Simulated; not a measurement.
# Ni2Hf2, a composed functional: a self-consistent calculation at fixed positions

Program: an electronic-structure code (development build), plane waves with its own PAW datasets. The cell is disordered. It was generated, and needn't be a real material.

## Input

Lengths are in Å, energies in eV and positions fractional. Keys for the starting density, mixing and convergence are left out.

```yaml
crystal:
  lattice:
    - [4.130876, -0.09901, 0.455681]
    - [-0.14719, 4.082673, -0.038126]
    - [0.370286, -0.364103, 4.070181]
  atoms:
    - { symbol: Ni, position: [0.290795, 0.67545, 0.249233] }
    - { symbol: Ni, position: [0.808047, 0.610167, 0.014991] }
    - { symbol: Hf, position: [0.40878, 0.339151, 0.685585] }
    - { symbol: Hf, position: [0.973392, 0.143947, 0.256477] }
kpoints:
  mp_grid: { grid: [5, 5, 5], shift: [0.5, 0.0, 0.5] }
magnetization:
  spin_polarized: false
scf:
  occupations: { method: fermi_dirac, width: 0.0441 }
  lower_state_search: "off"
hamiltonian:
  pseudopotentials: { kind: paw }
  xc:
    exchange: { pbe: { weight: 1.0, kappa: 0.88, mu: 0.2591 } }
    correlation: lda
basis:
  ecutwfc: 420
```

## Result

- Free energy: -43495.9289 eV per cell, -10873.9822 eV per atom (its zero depends on the PAW datasets)
- Energy extrapolated to zero smearing: -43495.9144 eV per cell
- Valence electrons: 88
- k-points at the start of the run: 63
- Spin: not polarised

Electrons near each atom are the smooth valence density's integral over a sphere (radii in Å: Ni 1.38, Hf 1.40). The spheres may overlap, only waves up to 11 Å⁻¹ are summed, and the values aren't ionic charges.

| Atom | Electrons |
|---|---|
| Ni 1 | 18.24 |
| Ni 2 | 18.12 |
| Hf 3 | 24.27 |
| Hf 4 | 24.45 |

Long-wave Fourier components of the smooth valence density, as its integral over the cell times exp(-iG·r), in electrons:

| h k l | d, Å | Re | Im |
|---|---|---|---|
| 1 0 0 | 4.069 | 4.64 | -8.23 |
| 0 1 0 | 4.061 | -17.0 | -9.99 |
| 0 0 1 | 4.003 | 6.48 | -18.4 |
| 1 0 1 | 3.182 | 9.86 | -12.0 |
| 0 1 -1 | 2.990 | -20.1 | 27.1 |
| 1 -1 0 | 2.936 | 18.0 | 3.98 |
| 1 1 0 | 2.817 | 13.5 | 1.75 |
| 0 1 1 | 2.729 | 5.21 | 3.04 |
| 1 -1 1 | 2.643 | 25.5 | 4.87 |
| 1 0 -1 | 2.610 | 9.78 | 39.8 |
| 1 1 1 | 2.386 | -31.9 | -32.9 |
| 1 1 -1 | 2.229 | 9.67 | 9.82 |
| 1 -1 -1 | 2.163 | -24.6 | -21.4 |
| 2 0 0 | 2.035 | -0.41 | 27.6 |

This state isn't known to be the ground state.
